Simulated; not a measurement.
# I6Cs2Sn, PBEsol: a self-consistent calculation at fixed positions

Program: an electronic-structure code (development build), plane waves with its own PAW datasets. The cell is strained, with displaced atoms. It was generated, and needn't be a real material.

## Input

Lengths are in Å, energies in eV and positions fractional. Keys for the starting density, mixing and convergence are left out.

```yaml
crystal:
  lattice:
    - [-0.119478, 5.922826, 5.939866]
    - [5.987848, -0.113229, 5.933618]
    - [5.723103, 5.651832, 0.151516]
  atoms:
    - { symbol: I, position: [0.769707, 0.237555, 0.250459] }
    - { symbol: I, position: [0.26233, 0.7449, 0.254485] }
    - { symbol: I, position: [0.230427, 0.759769, 0.767658] }
    - { symbol: I, position: [0.746947, 0.263429, 0.74253] }
    - { symbol: I, position: [0.260993, 0.230558, 0.764817] }
    - { symbol: I, position: [0.774835, 0.73342, 0.255643] }
    - { symbol: Cs, position: [0.246611, 0.234282, 0.263304] }
    - { symbol: Cs, position: [0.749887, 0.735103, 0.747976] }
    - { symbol: Sn, position: [0.002101, 0.987489, 0.012684] }
kpoints:
  mp_grid: { grid: [3, 3, 3], shift: [0.0, 0.0, 0.5] }
magnetization:
  spin_polarized: false
scf:
  occupations: { method: fermi_dirac }
  lower_state_search: "off"
hamiltonian:
  pseudopotentials: { kind: paw }
  xc: pbesol
basis:
  ecutwfc: 420
```

## Result

- Free energy: -61723.1356 eV per cell, -6858.1262 eV per atom (its zero depends on the PAW datasets)
- Energy extrapolated to zero smearing: -61723.1166 eV per cell
- Valence electrons: 134
- k-points at the start of the run: 14
- Spin: not polarised

Electrons near each atom are the smooth valence density's integral over a sphere (radii in Å: I 1.40, Cs 1.40, Sn 1.40). The spheres may overlap, only waves up to 11 Å⁻¹ are summed, and the values aren't ionic charges.

| Atom | Electrons |
|---|---|
| I 1 | 15.07 |
| I 2 | 15.07 |
| I 3 | 15.09 |
| I 4 | 15.05 |
| I 5 | 15.07 |
| I 6 | 15.08 |
| Cs 7 | 6.67 |
| Cs 8 | 6.67 |
| Sn 9 | 12.08 |

Long-wave Fourier components of the smooth valence density, as its integral over the cell times exp(-iG·r), in electrons:

| h k l | d, Å | Re | Im |
|---|---|---|---|
| 1 0 0 | 6.931 | 16.0 | -0.30 |
| 0 1 0 | 6.919 | 12.9 | 1.02 |
| 1 1 1 | 6.746 | 12.6 | -0.18 |
| 0 0 1 | 6.517 | 12.7 | -1.06 |
| 0 1 1 | 5.904 | 28.3 | 1.54 |
| 1 1 0 | 5.858 | 27.9 | -2.02 |
| 1 0 1 | 5.833 | 27.3 | -6.99 |
| 1 -1 0 | 4.293 | -5.83 | -7.25 |
| 1 2 1 | 4.214 | -5.85 | 0.24 |
| 2 1 1 | 4.193 | -5.45 | 5.69 |
| 1 0 -1 | 4.105 | -5.27 | -0.04 |
| 0 1 -1 | 4.076 | -5.58 | 0.91 |
| 1 1 2 | 4.019 | -5.89 | -0.21 |
| 0 2 1 | 3.637 | 3.01 | 1.01 |

This state isn't known to be the ground state.
